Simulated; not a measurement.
# Pt2Sc4, PBE: a self-consistent calculation at fixed positions

Program: an electronic-structure code (development build), plane waves with its own PAW datasets. The cell is a known structure type with other elements put in, then strained and with its atoms displaced. It was generated, and needn't be a real material.

## Input

Lengths are in Å, energies in eV and positions fractional. Keys for the starting density, mixing and convergence are left out.

```yaml
crystal:
  lattice:
    - [0.045848, 3.702645, 3.74486]
    - [3.833094, -0.018283, 3.80899]
    - [3.839646, 3.773327, -0.024834]
  atoms:
    - { symbol: Pt, position: [0.991388, 0.998721, 0.000487] }
    - { symbol: Pt, position: [0.244728, 0.268775, 0.216641] }
    - { symbol: Sc, position: [0.623956, 0.631388, 0.623004] }
    - { symbol: Sc, position: [0.136832, 0.622102, 0.629269] }
    - { symbol: Sc, position: [0.608576, 0.648452, 0.115475] }
    - { symbol: Sc, position: [0.613613, 0.136063, 0.615624] }
kpoints:
  mp_grid: { grid: [4, 4, 4], shift: [0.5, 0.0, 0.0] }
magnetization:
  spin_polarized: false
scf:
  occupations: { method: fermi_dirac }
  lower_state_search: "off"
hamiltonian:
  pseudopotentials: { kind: paw }
  xc: pbe
basis:
  ecutwfc: 420
```

## Result

- Free energy: -33589.6367 eV per cell, -5598.2728 eV per atom (its zero depends on the PAW datasets)
- Energy extrapolated to zero smearing: -33589.5172 eV per cell
- Valence electrons: 80
- k-points at the start of the run: 32
- Spin: not polarised

Electrons near each atom are the smooth valence density's integral over a sphere (radii in Å: Pt 1.40, Sc 1.40). The spheres may overlap, only waves up to 11 Å⁻¹ are summed, and the values aren't ionic charges.

| Atom | Electrons |
|---|---|
| Pt 1 | 16.77 |
| Pt 2 | 16.78 |
| Sc 3 | 9.92 |
| Sc 4 | 9.97 |
| Sc 5 | 9.91 |
| Sc 6 | 9.91 |

Long-wave Fourier components of the smooth valence density, as its integral over the cell times exp(-iG·r), in electrons:

| h k l | d, Å | Re | Im |
|---|---|---|---|
| 0 0 1 | 4.408 | 5.50 | -2.10 |
| 0 1 0 | 4.397 | 1.42 | -1.72 |
| 1 1 1 | 4.368 | 0.77 | 3.14 |
| 1 0 0 | 4.298 | 1.46 | -3.19 |
| 0 1 1 | 3.813 | 0.53 | -1.17 |
| 1 1 0 | 3.788 | -0.15 | 1.92 |
| 1 0 1 | 3.746 | 1.03 | -2.51 |
| 1 2 1 | 2.702 | 19.5 | -0.03 |
| 0 1 -1 | 2.696 | 19.2 | -1.15 |
| 1 1 2 | 2.691 | 18.9 | 3.39 |
| 1 0 -1 | 2.673 | 19.2 | -1.11 |
| 1 -1 0 | 2.654 | 19.0 | 3.27 |
| 2 1 1 | 2.633 | 18.8 | 4.91 |
| 1 2 2 | 2.305 | 16.5 | -13.9 |

This state isn't known to be the ground state.
